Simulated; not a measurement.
# O4Rh2Ir, LDA with spin-orbit coupling: a self-consistent calculation at fixed positions

Program: an electronic-structure code (development build), plane waves with its own PAW datasets. The cell is a crystal's, with a point defect. It was generated, and needn't be a real material.

## Input

Lengths are in Å, energies in eV and positions fractional. Keys for the starting density, mixing and convergence are left out.

```yaml
crystal:
  lattice:
    - [4.899032, 0.012713, -0.008467]
    - [0.012713, 4.882299, -0.018218]
    - [-0.005828, -0.01254, 3.385136]
  atoms:
    - { symbol: O, position: [0.261615, 0.31116, 0.99039] }
    - { symbol: O, position: [0.174304, 0.794722, 0.520331] }
    - { symbol: O, position: [0.698817, 0.696935, 0.953119] }
    - { symbol: O, position: [0.81018, 0.196062, 0.551513] }
    - { symbol: Rh, position: [0.960402, 0.007107, 0.032391], spin: 1, spin_axis: [-0.00172, -0.0037, 0.99999] }
    - { symbol: Rh, position: [0.474204, 0.501223, 0.533682], spin: 1, spin_axis: [-0.00172, -0.0037, 0.99999] }
    - { symbol: Ir, position: [0.99051, 0.553863, 0.767634], spin: 1, spin_axis: [-0.00172, -0.0037, 0.99999] }
kpoints:
  mp_grid: { grid: [4, 4, 5], shift: [0.5, 0.0, 0.5] }
magnetization:
  noncollinear: true
  spin_orbit: true
scf:
  occupations: { method: fermi_dirac }
hamiltonian:
  pseudopotentials: { kind: paw_fr }
  xc: lda
basis:
  ecutwfc: 420
```

## Result

- Free energy: -26464.8323 eV per cell, -3780.6903 eV per atom (its zero depends on the PAW datasets)
- Energy extrapolated to zero smearing: -26464.7665 eV per cell
- Valence electrons: 75
- k-points at the start of the run: 80
- Spin: spinor wavefunctions, with every site's spin moment under 0.01 μB

Electrons near each atom are the smooth valence density's integral over a sphere (radii in Å: O 0.95, Rh 1.40, Ir 1.40). The spheres may overlap, only waves up to 11 Å⁻¹ are summed, and the values aren't ionic charges.

| Atom | Electrons |
|---|---|
| O 1 | 5.65 |
| O 2 | 5.84 |
| O 3 | 5.89 |
| O 4 | 5.62 |
| Rh 5 | 16.67 |
| Rh 6 | 16.46 |
| Ir 7 | 17.73 |

Long-wave Fourier components of the smooth valence density, as its integral over the cell times exp(-iG·r), in electrons:

| h k l | d, Å | Re | Im |
|---|---|---|---|
| 1 0 0 | 4.899 | 15.5 | 1.90 |
| 0 1 0 | 4.882 | -13.2 | 4.13 |
| 1 1 0 | 3.467 | 13.9 | 7.26 |
| 1 -1 0 | 3.449 | 14.8 | 2.32 |
| 0 0 1 | 3.385 | 1.26 | 14.5 |
| 0 1 -1 | 2.792 | 16.6 | 12.1 |
| 1 0 -1 | 2.789 | 16.6 | -1.67 |
| 1 0 1 | 2.780 | 13.9 | 8.84 |
| 0 1 1 | 2.772 | 10.0 | -12.8 |
| 2 0 0 | 2.450 | 12.3 | 5.71 |
| 0 2 0 | 2.441 | 12.0 | -5.98 |
| 1 1 -1 | 2.432 | -12.5 | 6.39 |
| 1 -1 1 | 2.419 | 14.0 | -4.88 |
| 1 1 1 | 2.413 | -15.4 | -6.84 |

This state isn't known to be the ground state.
